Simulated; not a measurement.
# F2Cl2Ti2, a composed functional: a self-consistent calculation at fixed positions

Program: an electronic-structure code (development build), plane waves with its own PAW datasets. The cell is a known structure type with other elements put in, at an estimated volume. It was generated, and needn't be a real material.

## Input

Lengths are in Å, energies in eV and positions fractional. Keys for the starting density, mixing and convergence are left out.

```yaml
crystal:
  lattice:
    - [3.894214, 0.0, 0.0]
    - [0.0, 3.457066, 0.0]
    - [0.0, 0.0, 8.274948]
  atoms:
    - { symbol: F, position: [0.75, 0.75, 0.9446] }
    - { symbol: F, position: [0.25, 0.25, 0.0554] }
    - { symbol: Cl, position: [0.25, 0.25, 0.66804] }
    - { symbol: Cl, position: [0.75, 0.75, 0.33196] }
    - { symbol: Ti, position: [0.25, 0.75, 0.88068], spin: 1.0 }
    - { symbol: Ti, position: [0.75, 0.25, 0.11932], spin: -1.0 }
kpoints:
  mp_grid: { grid: [3, 3, 1], shift: [0, 0, 0] }
magnetization:
  spin_polarized: true
scf:
  occupations: { method: gaussian, width: 0.1255 }
hamiltonian:
  pseudopotentials: { kind: paw }
  xc: { preset: r2scan0, exx: 0.184 }
basis:
  ecutwfc: 500
```

## Result

The hybrid ran on the mesh above. Its free energy and density were then corrected to a 5×5×2 mesh, by adding the change that an r2SCAN run showed between the two meshes.

- Free energy: -8801.4262 eV per cell, -1466.9044 eV per atom (its zero depends on the PAW datasets)
- Valence electrons: 52
- k-points at the start of the run: 4
- Spin: collinear
- Total spin moment of the cell: about 0.0 μB

Electrons near each atom are the smooth valence density's integral over a sphere (radii in Å: F 0.96, Cl 1.28, Ti 1.40). The spheres may overlap, only waves up to 11 Å⁻¹ are summed, and the values aren't ionic charges. The spin moments are the program's own, from other spheres that don't overlap.

| Atom | Electrons | Spin moment, μB |
|---|---|---|
| F 1 | 6.85 | 0.01 |
| F 2 | 6.85 | -0.01 |
| Cl 3 | 6.27 | 0.01 |
| Cl 4 | 6.27 | -0.01 |
| Ti 5 | 11.08 | 1.31 |
| Ti 6 | 11.08 | -1.31 |

Long-wave Fourier components of the smooth valence density, as its integral over the cell times exp(-iG·r), in electrons:

| h k l | d, Å | Re | Im |
|---|---|---|---|
| 0 0 1 | 8.275 | 22.3 | 0.00 |
| 0 0 2 | 4.138 | 5.54 | 0.00 |
| 1 0 1 | 3.523 | 14.7 | 0.00 |
| 1 0 -1 | 3.523 | -14.7 | 0.00 |
| 0 1 1 | 3.190 | -7.43 | 0.00 |
| 0 1 -1 | 3.190 | 7.43 | 0.00 |
| 1 0 2 | 2.836 | 1.94 | 0.00 |
| 1 0 -2 | 2.836 | -1.94 | 0.00 |
| 0 0 3 | 2.758 | 2.72 | 0.00 |
| 0 1 2 | 2.653 | -24.6 | 0.00 |
| 0 1 -2 | 2.653 | 24.6 | 0.00 |
| 1 1 0 | 2.585 | -2.41 | 0.00 |
| 1 -1 0 | 2.585 | 2.41 | 0.00 |
| 1 1 1 | 2.468 | 2.41 | 0.00 |

This state isn't known to be the ground state. A hybrid can settle in a wrong state on a partly filled d or f shell, so these values are doubtful.
